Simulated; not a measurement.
# Al8EuAg4, PBEsol: a self-consistent calculation at fixed positions

Program: an electronic-structure code (development build), plane waves with its own PAW datasets. The cell is a known structure type with other elements put in, then strained and with its atoms displaced. It was generated, and needn't be a real material.

## Input

Lengths are in Å, energies in eV and positions fractional. Keys for the starting density, mixing and convergence are left out.

```yaml
crystal:
  lattice:
    - [-0.112585, -0.01631, 5.06669]
    - [4.710358, -4.763547, 2.449446]
    - [4.915823, 4.856427, -2.645669]
  atoms:
    - { symbol: Al, position: [0.529737, 0.779173, 0.789094] }
    - { symbol: Al, position: [0.308165, 0.212778, 0.797787] }
    - { symbol: Al, position: [0.47884, 0.244209, 0.208096] }
    - { symbol: Al, position: [0.702192, 0.77757, 0.210828] }
    - { symbol: Al, position: [0.005673, 0.3662, 0.348392] }
    - { symbol: Al, position: [0.361578, 0.647583, 0.350276] }
    - { symbol: Al, position: [0.014039, 0.673798, 0.664787] }
    - { symbol: Al, position: [0.678363, 0.336396, 0.651204] }
    - { symbol: Eu, position: [0.003463, 0.005287, 0.984572] }
    - { symbol: Ag, position: [0.504456, 0.982973, 0.495468] }
    - { symbol: Ag, position: [0.496634, 0.520595, 0.005547] }
    - { symbol: Ag, position: [0.996977, 0.993378, 0.506286] }
    - { symbol: Ag, position: [0.999584, 0.483011, 0.991189] }
kpoints:
  mp_grid: { grid: [4, 3, 3], shift: [0.0, 0.0, 0.5] }
magnetization:
  spin_polarized: false
scf:
  occupations: { method: fermi_dirac, width: 0.1392 }
  lower_state_search: "off"
hamiltonian:
  pseudopotentials: { kind: paw }
  xc: pbesol
basis:
  ecutwfc: 420
```

## Result

- Free energy: -42944.9265 eV per cell, -3303.4559 eV per atom (its zero depends on the PAW datasets)
- Energy extrapolated to zero smearing: -42944.2186 eV per cell
- Valence electrons: 117
- k-points at the start of the run: 19
- Spin: not polarised

Electrons near each atom are the smooth valence density's integral over a sphere (radii in Å: Al 1.40, Eu 1.40, Ag 1.40). The spheres may overlap, only waves up to 11 Å⁻¹ are summed, and the values aren't ionic charges.

| Atom | Electrons |
|---|---|
| Al 1 | 2.15 |
| Al 2 | 2.08 |
| Al 3 | 2.12 |
| Al 4 | 2.14 |
| Al 5 | 1.92 |
| Al 6 | 1.98 |
| Al 7 | 2.03 |
| Al 8 | 1.96 |
| Eu 9 | 14.80 |
| Ag 10 | 18.36 |
| Ag 11 | 18.45 |
| Ag 12 | 18.35 |
| Ag 13 | 18.43 |

Long-wave Fourier components of the smooth valence density, as its integral over the cell times exp(-iG·r), in electrons:

| h k l | d, Å | Re | Im |
|---|---|---|---|
| 0 0 1 | 6.861 | 12.1 | 2.10 |
| 0 1 0 | 6.731 | 11.4 | 2.66 |
| 0 1 1 | 4.809 | -48.1 | -0.75 |
| 0 1 -1 | 4.801 | -48.3 | -4.37 |
| 1 0 -1 | 4.561 | 10.8 | -5.35 |
| 1 1 -1 | 4.489 | 10.5 | -4.70 |
| 1 0 0 | 4.468 | 10.2 | 0.30 |
| 1 1 0 | 4.404 | 10.4 | -4.19 |
| 0 0 2 | 3.431 | 61.4 | 2.49 |
| 0 2 0 | 3.366 | 59.9 | 2.95 |
| 1 0 -2 | 3.361 | 9.87 | -2.47 |
| 1 1 -2 | 3.330 | 9.77 | -1.28 |
| 1 -1 -1 | 3.321 | 9.97 | 1.48 |
| 1 -1 0 | 3.284 | 10.3 | 5.01 |

This state isn't known to be the ground state.
